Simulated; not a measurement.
# F8Li4Cs4, a composed functional: a self-consistent calculation at fixed positions

Program: an electronic-structure code (development build), plane waves with its own PAW datasets. The cell is strained, with displaced atoms. It was generated, and needn't be a real material.

## Input

Lengths are in Å, energies in eV and positions fractional. Keys for the starting density, mixing and convergence are left out.

```yaml
crystal:
  lattice:
    - [6.031872, 0.148788, 0.084637]
    - [2.871852, -5.865257, -0.009096]
    - [0.000876, -0.069394, -8.036738]
  atoms:
    - { symbol: F, position: [0.65336, 0.693877, 0.748383] }
    - { symbol: F, position: [0.354833, 0.317092, 0.244894] }
    - { symbol: Li, position: [0.440259, 0.592936, 0.625772] }
    - { symbol: Li, position: [0.943375, 0.586948, 0.848659] }
    - { symbol: Li, position: [0.540034, 0.403135, 0.356234] }
    - { symbol: Li, position: [0.039995, 0.385854, 0.115813] }
    - { symbol: Cs, position: [0.66179, 0.194983, 0.924719] }
    - { symbol: Cs, position: [0.155797, 0.180597, 0.558594] }
    - { symbol: Cs, position: [0.320446, 0.82826, 0.074428] }
    - { symbol: Cs, position: [0.814862, 0.815148, 0.442742] }
    - { symbol: F, position: [0.145773, 0.709757, 0.750857] }
    - { symbol: F, position: [0.854994, 0.296715, 0.241344] }
    - { symbol: F, position: [0.593379, 0.284466, 0.579663] }
    - { symbol: F, position: [0.098025, 0.305077, 0.925642] }
    - { symbol: F, position: [0.402544, 0.716276, 0.427691] }
    - { symbol: F, position: [0.873575, 0.718051, 0.068992] }
kpoints:
  mp_grid: { grid: [4, 3, 3], shift: [0.5, 0.0, 0.0] }
magnetization:
  spin_polarized: false
scf:
  occupations: { method: fermi_dirac }
  lower_state_search: "off"
hamiltonian:
  pseudopotentials: { kind: paw }
  xc: { exchange: { rpw86: 0.37, b88: 0.63 }, correlation: pbe }
basis:
  ecutwfc: 420
```

## Result

- Free energy: -30161.1593 eV per cell, -1885.0725 eV per atom (its zero depends on the PAW datasets)
- Energy extrapolated to zero smearing: -30161.1593 eV per cell
- Valence electrons: 104
- k-points at the start of the run: 18
- Spin: not polarised

Electrons near each atom are the smooth valence density's integral over a sphere (radii in Å: F 0.96, Li 1.40, Cs 1.40). The spheres may overlap, only waves up to 11 Å⁻¹ are summed, and the values aren't ionic charges.

| Atom | Electrons |
|---|---|
| F 1 | 6.71 |
| F 2 | 6.72 |
| Li 3 | 4.23 |
| Li 4 | 4.42 |
| Li 5 | 4.24 |
| Li 6 | 4.85 |
| Cs 7 | 6.71 |
| Cs 8 | 6.70 |
| Cs 9 | 6.70 |
| Cs 10 | 6.71 |
| F 11 | 6.70 |
| F 12 | 6.71 |
| F 13 | 6.72 |
| F 14 | 6.76 |
| F 15 | 6.73 |
| F 16 | 6.70 |

Long-wave Fourier components of the smooth valence density, as its integral over the cell times exp(-iG·r), in electrons:

| h k l | d, Å | Re | Im |
|---|---|---|---|
| 0 0 1 | 8.035 | 0.16 | 0.79 |
| 0 1 0 | 5.934 | -12.7 | -0.13 |
| 1 0 0 | 5.482 | -0.60 | 1.17 |
| 1 1 0 | 5.271 | -0.21 | -0.96 |
| 0 1 1 | 4.812 | -10.1 | -1.67 |
| 0 1 -1 | 4.736 | 8.06 | -0.80 |
| 1 0 -1 | 4.571 | 15.7 | -0.36 |
| 1 0 1 | 4.488 | 14.1 | 1.66 |
| 1 1 -1 | 4.416 | -10.7 | 0.26 |
| 1 1 1 | 4.399 | -13.1 | -0.81 |
| 0 0 2 | 4.018 | 1.54 | -1.42 |
| 1 -1 0 | 3.384 | 1.08 | 0.45 |
| 0 1 2 | 3.353 | 8.50 | -0.42 |
| 0 1 -2 | 3.301 | 9.45 | 1.12 |

This state isn't known to be the ground state.
